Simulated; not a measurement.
# Al2H4, r2SCAN: a self-consistent calculation at fixed positions

Program: an electronic-structure code (development build), plane waves with its own PAW datasets. The cell is a known structure type with other elements put in, then strained and with its atoms displaced. It was generated, and needn't be a real material.

## Input

Lengths are in Å, energies in eV and positions fractional. Keys for the starting density, mixing and convergence are left out.

```yaml
crystal:
  lattice:
    - [4.498995, -0.008963, -0.001578]
    - [-0.008963, 4.455137, -0.040962]
    - [-0.001045, -0.027122, 2.97445]
  atoms:
    - { symbol: Al, position: [0.015053, 0.034904, 0.987247] }
    - { symbol: Al, position: [0.533882, 0.547772, 0.479906] }
    - { symbol: H, position: [0.339032, 0.277548, 0.007865] }
    - { symbol: H, position: [0.174111, 0.805289, 0.504154] }
    - { symbol: H, position: [0.693286, 0.732246, 0.973682] }
    - { symbol: H, position: [0.810837, 0.166536, 0.515651] }
kpoints:
  mp_grid: { grid: [4, 4, 6], shift: [0.5, 0.0, 0.0] }
magnetization:
  spin_polarized: false
scf:
  occupations: { method: fermi_dirac }
  lower_state_search: "off"
hamiltonian:
  pseudopotentials: { kind: paw }
  xc: r2scan
basis:
  ecutwfc: 500
```

## Result

- Free energy: -1142.4644 eV per cell, -190.4107 eV per atom (its zero depends on the PAW datasets)
- Energy extrapolated to zero smearing: -1142.4429 eV per cell
- Valence electrons: 10
- k-points at the start of the run: 48
- Spin: not polarised

Electrons near each atom are the smooth valence density's integral over a sphere (radii in Å: Al 1.40, H 0.66). The spheres may overlap, only waves up to 11 Å⁻¹ are summed, and the values aren't ionic charges.

| Atom | Electrons |
|---|---|
| Al 1 | 2.14 |
| Al 2 | 1.99 |
| H 3 | 0.66 |
| H 4 | 0.67 |
| H 5 | 0.69 |
| H 6 | 0.68 |

Long-wave Fourier components of the smooth valence density, as its integral over the cell times exp(-iG·r), in electrons:

| h k l | d, Å | Re | Im |
|---|---|---|---|
| 1 0 0 | 4.499 | -0.02 | 0.27 |
| 0 1 0 | 4.455 | 0.52 | 0.17 |
| 1 -1 0 | 3.172 | 1.64 | 0.05 |
| 1 1 0 | 3.159 | 1.32 | -0.08 |
| 0 0 1 | 2.974 | 0.00 | 0.17 |
| 0 1 -1 | 2.495 | -0.39 | -0.17 |
| 1 0 -1 | 2.482 | -0.70 | -0.05 |
| 1 0 1 | 2.480 | -1.03 | 0.02 |
| 0 1 1 | 2.453 | -0.62 | -0.05 |
| 2 0 0 | 2.249 | -1.40 | 0.06 |
| 0 2 0 | 2.227 | -1.73 | -0.09 |
| 1 -1 1 | 2.183 | 1.62 | -0.09 |
| 1 1 -1 | 2.180 | -1.99 | -0.05 |
| 1 -1 -1 | 2.156 | 1.75 | -0.11 |

This state isn't known to be the ground state.
